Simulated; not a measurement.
# Sb2Ag6S6, PBE: a self-consistent calculation at fixed positions

Program: an electronic-structure code (development build), plane waves with its own PAW datasets. The cell matches entry 1011162 of the Crystallography Open Database, at 1.002 times its volume per atom.

## Input

Lengths are in Å, energies in eV and positions fractional. Keys for the starting density, mixing and convergence are left out.

```yaml
crystal:
  lattice:
    - [5.523508, 3.188995, 2.905175]
    - [-5.523508, 3.188995, 2.905175]
    - [0.0, -6.378001, 2.905175]
  atoms:
    - { symbol: Sb, position: [0.0, 0.0, 0.0] }
    - { symbol: Sb, position: [0.5, 0.5, 0.5] }
    - { symbol: Ag, position: [0.46, 0.265, 0.905] }
    - { symbol: Ag, position: [0.905, 0.46, 0.265] }
    - { symbol: Ag, position: [0.265, 0.905, 0.46] }
    - { symbol: Ag, position: [0.405, 0.765, 0.96] }
    - { symbol: Ag, position: [0.765, 0.96, 0.405] }
    - { symbol: Ag, position: [0.96, 0.405, 0.765] }
    - { symbol: S, position: [0.575, 0.24, 0.25] }
    - { symbol: S, position: [0.25, 0.575, 0.24] }
    - { symbol: S, position: [0.24, 0.25, 0.575] }
    - { symbol: S, position: [0.75, 0.74, 0.075] }
    - { symbol: S, position: [0.74, 0.075, 0.75] }
    - { symbol: S, position: [0.075, 0.75, 0.74] }
kpoints:
  mp_grid: { grid: [3, 3, 3], shift: [0.0, 0.0, 0.0] }
magnetization:
  spin_polarized: false
scf:
  occupations: { method: fermi_dirac }
  lower_state_search: "off"
hamiltonian:
  pseudopotentials: { kind: paw }
  xc: pbe
basis:
  ecutwfc: 420
```

## Result

- Free energy: -63926.3674 eV per cell, -4566.1691 eV per atom (its zero depends on the PAW datasets)
- Energy extrapolated to zero smearing: -63926.3670 eV per cell
- Valence electrons: 180
- k-points at the start of the run: 6
- Spin: not polarised

Electrons near each atom are the smooth valence density's integral over a sphere (radii in Å: Sb 1.40, Ag 1.40, S 1.32). The spheres may overlap, only waves up to 11 Å⁻¹ are summed, and the values aren't ionic charges.

| Atom | Electrons |
|---|---|
| Sb 1 | 13.07 |
| Sb 2 | 13.07 |
| Ag 3 | 18.05 |
| Ag 4 | 18.05 |
| Ag 5 | 18.05 |
| Ag 6 | 18.05 |
| Ag 7 | 18.05 |
| Ag 8 | 18.05 |
| S 9 | 5.40 |
| S 10 | 5.40 |
| S 11 | 5.40 |
| S 12 | 5.40 |
| S 13 | 5.40 |
| S 14 | 5.40 |

Long-wave Fourier components of the smooth valence density, as its integral over the cell times exp(-iG·r), in electrons:

| h k l | d, Å | Re | Im |
|---|---|---|---|
| 0 1 -1 | 5.524 | -16.1 | 0.00 |
| 1 0 -1 | 5.524 | -16.1 | 0.00 |
| 1 -1 0 | 5.524 | -16.1 | 0.00 |
| 1 1 0 | 3.966 | 10.1 | -5.93 |
| 0 1 1 | 3.966 | 10.1 | -5.93 |
| 1 0 1 | 3.966 | 10.1 | -5.93 |
| 0 1 -2 | 3.340 | 37.0 | 12.6 |
| 0 2 -1 | 3.340 | -37.0 | 12.6 |
| 1 0 -2 | 3.340 | -37.0 | -12.6 |
| 1 -2 0 | 3.340 | 37.0 | 12.6 |
| 2 0 -1 | 3.340 | 37.0 | -12.6 |
| 2 -1 0 | 3.340 | -37.0 | 12.6 |
| 0 2 0 | 3.221 | 17.2 | 37.0 |
| 2 0 0 | 3.221 | 17.2 | 37.0 |

This state isn't known to be the ground state.
